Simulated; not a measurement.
# SrMnO3, a composed functional: a self-consistent calculation at fixed positions

Program: an electronic-structure code (development build), plane waves with its own PAW datasets. The cell is a known structure type with other elements put in, at an estimated volume. It was generated, and needn't be a real material.

## Input

Lengths are in Å, energies in eV and positions fractional. Keys for the starting density, mixing and convergence are left out.

```yaml
crystal:
  lattice:
    - [4.052307, 0.0, 0.0]
    - [0.0, 4.052307, 0.0]
    - [0.0, 0.0, 4.052307]
  atoms:
    - { symbol: Sr, position: [0.0, 0.0, 0.0], spin: 0.0 }
    - { symbol: Mn, position: [0.5, 0.5, 0.5], spin: 4.5 }
    - { symbol: O, position: [0.0, 0.0, 0.5], spin: 0.0 }
    - { symbol: O, position: [0.5, 0.0, 0.0], spin: 0.0 }
    - { symbol: O, position: [0.0, 0.5, 0.0], spin: 0.0 }
kpoints:
  mp_grid: { grid: [3, 3, 3], shift: [0, 0, 0] }
magnetization:
  spin_polarized: true
scf:
  occupations: { method: gaussian, width: 0.0246 }
hamiltonian:
  pseudopotentials: { kind: paw }
  xc:
    exchange: pbe
    correlation: pbe
    exx: { coeff: 0.307, omega: 0.322 }
basis:
  ecutwfc: 420
```

## Result

The hybrid ran on the mesh above. Its free energy and density were then corrected to a 5×5×5 mesh, by adding the change that a PBE run showed between the two meshes.

- Free energy: -9138.7996 eV per cell, -1827.7599 eV per atom (its zero depends on the PAW datasets)
- Valence electrons: 43
- k-points at the start of the run: 4
- Spin: collinear
- Total spin moment of the cell: about 5.0 μB

Electrons near each atom are the smooth valence density's integral over a sphere (radii in Å: Sr 1.40, Mn 1.40, O 0.95). The spheres may overlap, only waves up to 11 Å⁻¹ are summed, and the values aren't ionic charges. The spin moments are the program's own, from other spheres that don't overlap.

| Atom | Electrons | Spin moment, μB |
|---|---|---|
| Sr 1 | 9.39 | 0.00 |
| Mn 2 | 13.24 | 4.76 |
| O 3 | 5.65 | 0.03 |
| O 4 | 5.65 | 0.03 |
| O 5 | 5.65 | 0.03 |

Long-wave Fourier components of the smooth valence density, as its integral over the cell times exp(-iG·r), in electrons:

| h k l | d, Å | Re | Im |
|---|---|---|---|
| 0 0 1 | 4.052 | -0.14 | 0.00 |
| 0 1 0 | 4.052 | -0.14 | 0.00 |
| 1 0 0 | 4.052 | -0.14 | 0.00 |
| 0 1 1 | 2.865 | 9.96 | 0.00 |
| 0 1 -1 | 2.865 | 9.96 | 0.00 |
| 1 0 1 | 2.865 | 9.96 | 0.00 |
| 1 0 -1 | 2.865 | 9.96 | 0.00 |
| 1 1 0 | 2.865 | 9.96 | 0.00 |
| 1 -1 0 | 2.865 | 9.96 | 0.00 |
| 1 1 1 | 2.340 | -16.5 | 0.00 |
| 1 1 -1 | 2.340 | -16.5 | 0.00 |
| 1 -1 1 | 2.340 | -16.5 | 0.00 |
| 1 -1 -1 | 2.340 | -16.5 | 0.00 |
| 0 0 2 | 2.026 | 19.3 | 0.00 |

This state isn't known to be the ground state.
